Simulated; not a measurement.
# Ni2Sb6, PBE with spin-orbit coupling: a self-consistent calculation at fixed positions

Program: an electronic-structure code (development build), plane waves with its own PAW datasets. The cell is a known structure type with other elements put in, at an estimated volume. It was generated, and needn't be a real material.

## Input

Lengths are in Å, energies in eV and positions fractional. Keys for the starting density, mixing and convergence are left out.

```yaml
crystal:
  lattice:
    - [3.097249, 5.364589, 0.0]
    - [-3.097249, 5.364589, 0.0]
    - [-3.097249, 1.788193, 5.930653]
  atoms:
    - { symbol: Ni, position: [0.33333, 0.33334, 0.99999] }
    - { symbol: Ni, position: [0.66667, 0.66666, 1.0e-05] }
    - { symbol: Sb, position: [0.436, 0.486, 0.234] }
    - { symbol: Sb, position: [0.078, 0.202, 0.234] }
    - { symbol: Sb, position: [0.72, 0.844, 0.234] }
    - { symbol: Sb, position: [0.564, 0.514, 0.766] }
    - { symbol: Sb, position: [0.922, 0.798, 0.766] }
    - { symbol: Sb, position: [0.28, 0.156, 0.766] }
kpoints:
  mp_grid: { grid: [4, 4, 3], shift: [0.0, 0.0, 0.0] }
magnetization:
  noncollinear: true
  spin_orbit: true
scf:
  occupations: { method: gaussian, width: 0.0192 }
hamiltonian:
  pseudopotentials: { kind: paw_fr }
  xc: pbe
basis:
  ecutwfc: 420
```

## Result

- Free energy: -50599.8812 eV per cell, -6324.9852 eV per atom (its zero depends on the PAW datasets)
- Energy extrapolated to zero smearing: -50599.8811 eV per cell
- Valence electrons: 126
- k-points at the start of the run: 26
- Spin: spinor wavefunctions, with every site's spin moment under 0.01 μB

Electrons near each atom are the smooth valence density's integral over a sphere (radii in Å: Ni 1.38, Sb 1.40). The spheres may overlap, only waves up to 11 Å⁻¹ are summed, and the values aren't ionic charges.

| Atom | Electrons |
|---|---|
| Ni 1 | 18.42 |
| Ni 2 | 18.42 |
| Sb 3 | 13.09 |
| Sb 4 | 13.09 |
| Sb 5 | 13.09 |
| Sb 6 | 13.09 |
| Sb 7 | 13.09 |
| Sb 8 | 13.09 |

Long-wave Fourier components of the smooth valence density, as its integral over the cell times exp(-iG·r), in electrons:

| h k l | d, Å | Re | Im |
|---|---|---|---|
| 0 0 1 | 5.931 | 40.9 | 0.00 |
| 0 1 1 | 5.136 | -21.7 | 0.00 |
| 1 0 0 | 5.136 | -21.7 | 0.00 |
| 1 1 0 | 5.136 | -21.7 | 0.00 |
| 1 0 -1 | 4.594 | -19.1 | 0.00 |
| 1 1 1 | 4.594 | -19.1 | 0.00 |
| 0 1 0 | 4.594 | -19.1 | 0.00 |
| 0 1 2 | 3.424 | -12.6 | 0.00 |
| 1 0 1 | 3.424 | -12.6 | 0.00 |
| 1 1 -1 | 3.424 | -12.6 | 0.00 |
| 1 2 1 | 3.097 | 1.16 | 0.00 |
| 2 1 0 | 3.097 | 1.15 | 0.00 |
| 1 -1 -1 | 3.097 | 1.15 | 0.00 |
| 0 1 -1 | 2.965 | -10.2 | 0.00 |

This state isn't known to be the ground state.
